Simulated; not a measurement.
# Pd4Sb4Se4, a composed functional: a self-consistent calculation at fixed positions

Program: an electronic-structure code (development build), plane waves with its own PAW datasets. The cell is strained, with displaced atoms. It was generated, and needn't be a real material.

## Input

Lengths are in Å, energies in eV and positions fractional. Keys for the starting density, mixing and convergence are left out.

```yaml
crystal:
  lattice:
    - [6.581679, 0.0549, 0.000657]
    - [0.0549, 6.349714, -0.101993]
    - [0.000657, -0.101993, 6.435338]
  atoms:
    - { symbol: Pd, position: [0.26628, 0.722032, 0.257375] }
    - { symbol: Pd, position: [0.250434, 0.22693, 0.763706] }
    - { symbol: Pd, position: [0.774107, 0.726887, 0.755604] }
    - { symbol: Pd, position: [0.734756, 0.27092, 0.249292] }
    - { symbol: Sb, position: [0.080326, 0.144113, 0.131058] }
    - { symbol: Sb, position: [0.348514, 0.850783, 0.619645] }
    - { symbol: Sb, position: [0.657155, 0.381315, 0.896396] }
    - { symbol: Sb, position: [0.881932, 0.622162, 0.389124] }
    - { symbol: Se, position: [0.652047, 0.878244, 0.159177] }
    - { symbol: Se, position: [0.87177, 0.108378, 0.614389] }
    - { symbol: Se, position: [0.131418, 0.610391, 0.83817] }
    - { symbol: Se, position: [0.386677, 0.367096, 0.364853] }
kpoints:
  mp_grid: { grid: [3, 3, 3], shift: [0.0, 0.0, 0.0] }
magnetization:
  spin_polarized: false
scf:
  occupations: { method: cold, width: 0.0498 }
  lower_state_search: "off"
hamiltonian:
  pseudopotentials: { kind: paw }
  xc: { exchange: { rpbe: 0.68, slater: 0.32 }, correlation: pbe }
basis:
  ecutwfc: 420
```

## Result

- Free energy: -75115.8363 eV per cell, -6259.6530 eV per atom (its zero depends on the PAW datasets)
- Energy extrapolated to zero smearing: -75115.8365 eV per cell
- Valence electrons: 196
- k-points at the start of the run: 14
- Spin: not polarised

Electrons near each atom are the smooth valence density's integral over a sphere (radii in Å: Pd 1.40, Sb 1.40, Se 1.40). The spheres may overlap, only waves up to 11 Å⁻¹ are summed, and the values aren't ionic charges.

| Atom | Electrons |
|---|---|
| Pd 1 | 17.29 |
| Pd 2 | 17.26 |
| Pd 3 | 17.40 |
| Pd 4 | 17.65 |
| Sb 5 | 13.00 |
| Sb 6 | 13.09 |
| Sb 7 | 13.08 |
| Sb 8 | 13.11 |
| Se 9 | 14.93 |
| Se 10 | 14.88 |
| Se 11 | 15.06 |
| Se 12 | 14.99 |

Long-wave Fourier components of the smooth valence density, as its integral over the cell times exp(-iG·r), in electrons:

| h k l | d, Å | Re | Im |
|---|---|---|---|
| 1 0 0 | 6.581 | 5.98 | 4.72 |
| 0 0 1 | 6.433 | -4.04 | -2.35 |
| 0 1 0 | 6.347 | -7.26 | -0.20 |
| 1 1 0 | 4.608 | 4.95 | 4.46 |
| 1 0 1 | 4.602 | 6.86 | 15.5 |
| 1 0 -1 | 4.599 | -5.60 | -7.56 |
| 0 1 -1 | 4.592 | 2.25 | -5.44 |
| 1 -1 0 | 4.530 | -0.19 | 2.16 |
| 0 1 1 | 4.447 | -6.83 | -3.57 |
| 1 1 -1 | 3.787 | -6.73 | 18.9 |
| 1 -1 1 | 3.745 | 9.92 | 18.5 |
| 1 1 1 | 3.706 | -0.78 | -26.0 |
| 1 -1 -1 | 3.664 | -7.69 | -15.7 |
| 2 0 0 | 3.291 | -53.2 | 6.15 |

This state isn't known to be the ground state.
